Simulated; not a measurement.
# F6Rb2Te, PBEsol with spin-orbit coupling: a self-consistent calculation at fixed positions

Program: an electronic-structure code (development build), plane waves with its own PAW datasets. The cell is a known structure type with other elements put in, at an estimated volume. It was generated, and needn't be a real material.

## Input

Lengths are in Å, energies in eV and positions fractional. Keys for the starting density, mixing and convergence are left out.

```yaml
crystal:
  lattice:
    - [3.487025, 6.0397, 0.0]
    - [-3.487025, 6.0397, 0.0]
    - [0.0, 0.0, 3.899359]
  atoms:
    - { symbol: F, position: [0.22, 0.78, 0.5] }
    - { symbol: F, position: [0.78, 0.0, 0.5] }
    - { symbol: F, position: [0.0, 0.22, 0.5] }
    - { symbol: Rb, position: [0.3333, 0.3334, 0.5] }
    - { symbol: Rb, position: [0.6667, 0.6666, 0.5] }
    - { symbol: F, position: [0.64, 0.36, 0.0] }
    - { symbol: F, position: [0.36, 0.0, 0.0] }
    - { symbol: F, position: [0.0, 0.64, 0.0] }
    - { symbol: Te, position: [0.0, 0.0, 0.0] }
kpoints:
  mp_grid: { grid: [3, 3, 5], shift: [0.0, 0.0, 0.5] }
magnetization:
  noncollinear: true
  spin_orbit: true
scf:
  occupations: { method: fermi_dirac, width: 0.0639 }
hamiltonian:
  pseudopotentials: { kind: paw_fr }
  xc: pbesol
total_charge: -1
basis:
  ecutwfc: 420
```

## Result

- Free energy: -18139.7413 eV per cell, -2015.5268 eV per atom (its zero depends on the PAW datasets)
- Energy extrapolated to zero smearing: -18139.7237 eV per cell
- Valence electrons: 77
- k-points at the start of the run: 12
- Spin: spinor wavefunctions, with every site's spin moment under 0.01 μB

Electrons near each atom are the smooth valence density's integral over a sphere (radii in Å: F 0.96, Rb 1.40, Te 1.40). The spheres may overlap, only waves up to 11 Å⁻¹ are summed, and the values aren't ionic charges.

| Atom | Electrons |
|---|---|
| F 1 | 6.63 |
| F 2 | 6.63 |
| F 3 | 6.63 |
| Rb 4 | 7.49 |
| Rb 5 | 7.49 |
| F 6 | 6.64 |
| F 7 | 6.64 |
| F 8 | 6.64 |
| Te 9 | 13.54 |

Long-wave Fourier components of the smooth valence density, as its integral over the cell times exp(-iG·r), in electrons:

| h k l | d, Å | Re | Im |
|---|---|---|---|
| 0 1 0 | 6.040 | 13.6 | 0.00 |
| 1 0 0 | 6.040 | 13.6 | 0.00 |
| 1 1 0 | 6.040 | 13.6 | 0.00 |
| 0 0 1 | 3.899 | 0.17 | 0.00 |
| 1 2 0 | 3.487 | 8.18 | -5.63 |
| 1 -1 0 | 3.487 | 8.18 | -5.63 |
| 2 1 0 | 3.487 | 8.18 | 5.63 |
| 0 1 1 | 3.276 | 5.06 | 0.00 |
| 0 1 -1 | 3.276 | 5.06 | 0.00 |
| 1 0 1 | 3.276 | 5.06 | 0.00 |
| 1 0 -1 | 3.276 | 5.06 | 0.00 |
| 1 1 1 | 3.276 | 5.06 | 0.00 |
| 1 1 -1 | 3.276 | 5.06 | 0.00 |
| 0 2 0 | 3.020 | 3.70 | 0.00 |

This state isn't known to be the ground state.
